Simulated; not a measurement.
# Si4Sr, PBEsol: a self-consistent calculation at fixed positions

Program: an electronic-structure code (development build), plane waves with its own PAW datasets. The cell is a known structure type with other elements put in, then strained and with its atoms displaced. It was generated, and needn't be a real material.

## Input

Lengths are in Å, energies in eV and positions fractional. Keys for the starting density, mixing and convergence are left out.

```yaml
crystal:
  lattice:
    - [0.037776, 4.247021, -0.024904]
    - [4.104585, 0.037776, -0.013956]
    - [2.087722, 2.171918, -5.125299]
  atoms:
    - { symbol: Si, position: [0.735583, 0.148815, 0.524025] }
    - { symbol: Si, position: [0.299401, 0.756662, 0.491127] }
    - { symbol: Si, position: [0.460775, 0.402, 0.169447] }
    - { symbol: Si, position: [0.652096, 0.663713, 0.676224] }
    - { symbol: Sr, position: [0.016783, 0.9902, 0.966621] }
kpoints:
  mp_grid: { grid: [5, 5, 4], shift: [0.0, 0.0, 0.5] }
magnetization:
  spin_polarized: false
scf:
  occupations: { method: fermi_dirac }
  lower_state_search: "off"
hamiltonian:
  pseudopotentials: { kind: paw }
  xc: pbesol
basis:
  ecutwfc: 420
```

## Result

- Free energy: -5975.4790 eV per cell, -1195.0958 eV per atom (its zero depends on the PAW datasets)
- Energy extrapolated to zero smearing: -5975.4431 eV per cell
- Valence electrons: 26
- k-points at the start of the run: 50
- Spin: not polarised

Electrons near each atom are the smooth valence density's integral over a sphere (radii in Å: Si 1.40, Sr 1.40). The spheres may overlap, only waves up to 11 Å⁻¹ are summed, and the values aren't ionic charges.

| Atom | Electrons |
|---|---|
| Si 1 | 3.88 |
| Si 2 | 3.61 |
| Si 3 | 3.30 |
| Si 4 | 4.27 |
| Sr 5 | 8.19 |

Long-wave Fourier components of the smooth valence density, as its integral over the cell times exp(-iG·r), in electrons:

| h k l | d, Å | Re | Im |
|---|---|---|---|
| 0 0 1 | 5.106 | 2.03 | 1.86 |
| 1 0 1 | 3.937 | 4.26 | 0.21 |
| 1 0 0 | 3.905 | 2.29 | 0.61 |
| 0 1 1 | 3.817 | 2.16 | 0.62 |
| 0 1 0 | 3.800 | 4.70 | 1.30 |
| 1 1 1 | 2.978 | 4.75 | 0.27 |
| 1 -1 0 | 2.925 | 4.51 | -0.11 |
| 1 0 2 | 2.671 | 4.78 | 2.00 |
| 1 0 -1 | 2.641 | 4.71 | -1.80 |
| 0 1 2 | 2.628 | 4.33 | 2.39 |
| 0 1 -1 | 2.612 | 3.99 | -1.53 |
| 1 1 2 | 2.587 | 4.52 | 1.49 |
| 1 1 0 | 2.558 | 4.68 | -0.06 |
| 0 0 2 | 2.553 | 3.80 | 0.21 |

This state isn't known to be the ground state.
